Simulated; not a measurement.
# C4K2Au2, r2SCANh: a self-consistent calculation at fixed positions

Program: an electronic-structure code (development build), plane waves with its own PAW datasets. The cell is a known structure type with other elements put in, at an estimated volume. It was generated, and needn't be a real material.

## Input

Lengths are in Å, energies in eV and positions fractional. Keys for the starting density, mixing and convergence are left out.

```yaml
crystal:
  lattice:
    - [5.009431, 0.0, 0.0]
    - [0.0, 5.009431, 0.0]
    - [0.0, 0.0, 7.762179]
  atoms:
    - { symbol: C, position: [0.1223, 0.5, 0.5] }
    - { symbol: C, position: [0.5, 0.1223, 0.0] }
    - { symbol: C, position: [0.8777, 0.5, 0.5] }
    - { symbol: C, position: [0.5, 0.8777, 0.0] }
    - { symbol: K, position: [0.0, 0.0, 0.25] }
    - { symbol: K, position: [0.0, 0.0, 0.75] }
    - { symbol: Au, position: [0.5, 0.5, 0.0] }
    - { symbol: Au, position: [0.5, 0.5, 0.5] }
kpoints:
  mp_grid: { grid: [2, 2, 2], shift: [0, 0, 0] }
magnetization:
  spin_polarized: false
scf:
  occupations: { method: fermi_dirac, width: 0.0734 }
hamiltonian:
  pseudopotentials: { kind: paw }
  xc: r2scanh
basis:
  ecutwfc: 500
```

## Result

The hybrid ran on the mesh above. Its free energy and density were then corrected to a 4×4×3 mesh, by adding the change that an r2SCAN run showed between the two meshes.

- Free energy: -30414.4268 eV per cell, -3801.8033 eV per atom (its zero depends on the PAW datasets)
- Valence electrons: 72
- k-points at the start of the run: 6
- Spin: not polarised

Electrons near each atom are the smooth valence density's integral over a sphere (radii in Å: C 1.06, K 1.40, Au 1.40). The spheres may overlap, only waves up to 11 Å⁻¹ are summed, and the values aren't ionic charges.

| Atom | Electrons |
|---|---|
| C 1 | 4.51 |
| C 2 | 4.51 |
| C 3 | 4.51 |
| C 4 | 4.51 |
| K 5 | 7.80 |
| K 6 | 7.80 |
| Au 7 | 18.36 |
| Au 8 | 18.36 |

Long-wave Fourier components of the smooth valence density, as the integral over the cell of the density times exp(-iG·r), in electrons:

| h k l | d, Å | Re | Im |
|---|---|---|---|
| 0 1 0 | 5.009 | -19.7 | 0.00 |
| 1 0 0 | 5.009 | -19.7 | 0.00 |
| 0 1 1 | 4.209 | 10.7 | 0.00 |
| 0 1 -1 | 4.209 | 10.7 | 0.00 |
| 1 0 1 | 4.209 | -10.7 | 0.00 |
| 1 0 -1 | 4.209 | -10.7 | 0.00 |
| 0 0 2 | 3.881 | 27.6 | 0.00 |
| 1 1 0 | 3.542 | 30.1 | 0.00 |
| 1 -1 0 | 3.542 | 30.1 | 0.00 |
| 0 1 2 | 3.068 | -35.5 | 0.00 |
| 0 1 -2 | 3.068 | -35.5 | 0.00 |
| 1 0 2 | 3.068 | -35.5 | 0.00 |
| 1 0 -2 | 3.068 | -35.5 | 0.00 |
| 1 1 2 | 2.616 | 5.90 | 0.00 |

This state isn't known to be the ground state.
